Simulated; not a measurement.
# Ca2C2Y2H2, r2SCAN50: a self-consistent calculation at fixed positions

Program: an electronic-structure code (development build), plane waves with its own PAW datasets. The cell is a known structure type with other elements put in, at an estimated volume. It was generated, and needn't be a real material.

## Input

Lengths are in Å, energies in eV and positions fractional. Keys for the starting density, mixing and convergence are left out.

```yaml
crystal:
  lattice:
    - [4.158229, 0.0, 0.0]
    - [0.0, 4.158229, 0.0]
    - [0.0, 0.0, 8.06762]
  atoms:
    - { symbol: Ca, position: [0.25, 0.25, 0.15473] }
    - { symbol: Ca, position: [0.75, 0.75, 0.84527] }
    - { symbol: C, position: [0.75, 0.25, 0.5] }
    - { symbol: C, position: [0.25, 0.75, 0.5] }
    - { symbol: "Y", position: [0.25, 0.25, 0.65441] }
    - { symbol: "Y", position: [0.75, 0.75, 0.34559] }
    - { symbol: H, position: [0.75, 0.25, 0.0] }
    - { symbol: H, position: [0.25, 0.75, 0.0] }
kpoints:
  mp_grid: { grid: [3, 3, 1], shift: [0, 0, 0] }
magnetization:
  spin_polarized: false
scf:
  occupations: { method: fermi_dirac }
hamiltonian:
  pseudopotentials: { kind: paw }
  xc: r2scan50
basis:
  ecutwfc: 500
```

## Result

The hybrid ran on the mesh above. Its free energy and density were then corrected to a 4×4×3 mesh, by adding the change that an r2SCAN run showed between the two meshes.

- Free energy: -11891.9009 eV per cell, -1486.4876 eV per atom (its zero depends on the PAW datasets)
- Valence electrons: 52
- k-points at the start of the run: 3
- Spin: not polarised

Electrons near each atom are the smooth valence density's integral over a sphere (radii in Å: Ca 1.40, C 1.06, Y 1.40, H 0.66). The spheres may overlap, only waves up to 11 Å⁻¹ are summed, and the values aren't ionic charges.

| Atom | Electrons |
|---|---|
| Ca 1 | 8.38 |
| Ca 2 | 8.38 |
| C 3 | 3.50 |
| C 4 | 3.50 |
| Y 5 | 8.99 |
| Y 6 | 8.99 |
| H 7 | 0.61 |
| H 8 | 0.61 |

Long-wave Fourier components of the smooth valence density, as its integral over the cell times exp(-iG·r), in electrons:

| h k l | d, Å | Re | Im |
|---|---|---|---|
| 0 0 1 | 8.068 | -6.66 | 0.00 |
| 0 0 2 | 4.034 | -1.64 | 0.00 |
| 0 1 1 | 3.696 | -0.09 | 0.00 |
| 0 1 -1 | 3.696 | 0.09 | 0.00 |
| 1 0 1 | 3.696 | -0.09 | 0.00 |
| 1 0 -1 | 3.696 | 0.09 | 0.00 |
| 1 1 0 | 2.940 | -14.9 | 0.00 |
| 1 -1 0 | 2.940 | 14.9 | 0.00 |
| 0 1 2 | 2.895 | -19.3 | 0.00 |
| 0 1 -2 | 2.895 | 19.3 | 0.00 |
| 1 0 2 | 2.895 | -19.3 | 0.00 |
| 1 0 -2 | 2.895 | 19.3 | 0.00 |
| 1 1 1 | 2.763 | -3.38 | 0.00 |
| 1 1 -1 | 2.763 | -3.38 | 0.00 |

This state isn't known to be the ground state.
